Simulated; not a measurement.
# Zn4Ag2Au2, r2SCAN: a self-consistent calculation at fixed positions

Program: an electronic-structure code (development build), plane waves with its own PAW datasets. The cell is strained, with displaced atoms. It was generated, and needn't be a real material.

## Input

Lengths are in Å, energies in eV and positions fractional. Keys for the starting density, mixing and convergence are left out.

```yaml
crystal:
  lattice:
    - [-3.209429, 0.027649, 3.16308]
    - [3.238237, 0.046211, 3.191887]
    - [0.018562, 6.353474, 0.073861]
  atoms:
    - { symbol: Zn, position: [0.006043, 0.514054, 0.272483] }
    - { symbol: Zn, position: [0.471239, 0.025295, 0.691765] }
    - { symbol: Zn, position: [0.053765, 0.515973, 0.756726] }
    - { symbol: Zn, position: [0.472744, 0.972947, 0.233277] }
    - { symbol: Ag, position: [0.927524, 0.947987, 0.040935] }
    - { symbol: Ag, position: [0.435005, 0.529723, 0.48873] }
    - { symbol: Au, position: [0.034776, 0.977858, 0.481239] }
    - { symbol: Au, position: [0.455641, 0.431963, 0.0151] }
kpoints:
  mp_grid: { grid: [4, 4, 3], shift: [0.0, 0.0, 0.5] }
magnetization:
  spin_polarized: false
scf:
  occupations: { method: fermi_dirac }
  lower_state_search: "off"
hamiltonian:
  pseudopotentials: { kind: paw }
  xc: r2scan
basis:
  ecutwfc: 500
```

## Result

- Free energy: -54836.9457 eV per cell, -6854.6182 eV per atom (its zero depends on the PAW datasets)
- Energy extrapolated to zero smearing: -54836.8968 eV per cell
- Valence electrons: 124
- k-points at the start of the run: 26
- Spin: not polarised

Electrons near each atom are the smooth valence density's integral over a sphere (radii in Å: Zn 1.40, Ag 1.40, Au 1.40). The spheres may overlap, only waves up to 11 Å⁻¹ are summed, and the values aren't ionic charges.

| Atom | Electrons |
|---|---|
| Zn 1 | 11.51 |
| Zn 2 | 11.31 |
| Zn 3 | 11.31 |
| Zn 4 | 11.54 |
| Ag 5 | 18.19 |
| Ag 6 | 18.35 |
| Au 7 | 18.08 |
| Au 8 | 17.95 |

Long-wave Fourier components of the smooth valence density, as the integral over the cell of the density times exp(-iG·r), in electrons:

| h k l | d, Å | Re | Im |
|---|---|---|---|
| 0 0 1 | 6.352 | -4.28 | -9.75 |
| 0 1 0 | 4.546 | 0.48 | 5.76 |
| 1 0 0 | 4.505 | -0.36 | -14.1 |
| 0 1 1 | 3.733 | 3.78 | -8.69 |
| 1 0 1 | 3.697 | 3.82 | 8.83 |
| 0 1 -1 | 3.661 | -3.93 | -1.61 |
| 1 0 -1 | 3.653 | -2.62 | 13.8 |
| 1 -1 0 | 3.224 | 13.8 | 1.64 |
| 1 1 0 | 3.177 | 10.4 | 21.0 |
| 0 0 2 | 3.176 | 16.5 | -8.59 |
| 1 -1 -1 | 2.881 | 4.55 | 3.05 |
| 1 -1 1 | 2.868 | 5.47 | -6.92 |
| 1 1 1 | 2.868 | -5.25 | 9.16 |
| 1 1 -1 | 2.815 | -1.07 | 17.8 |

This state isn't known to be the ground state.
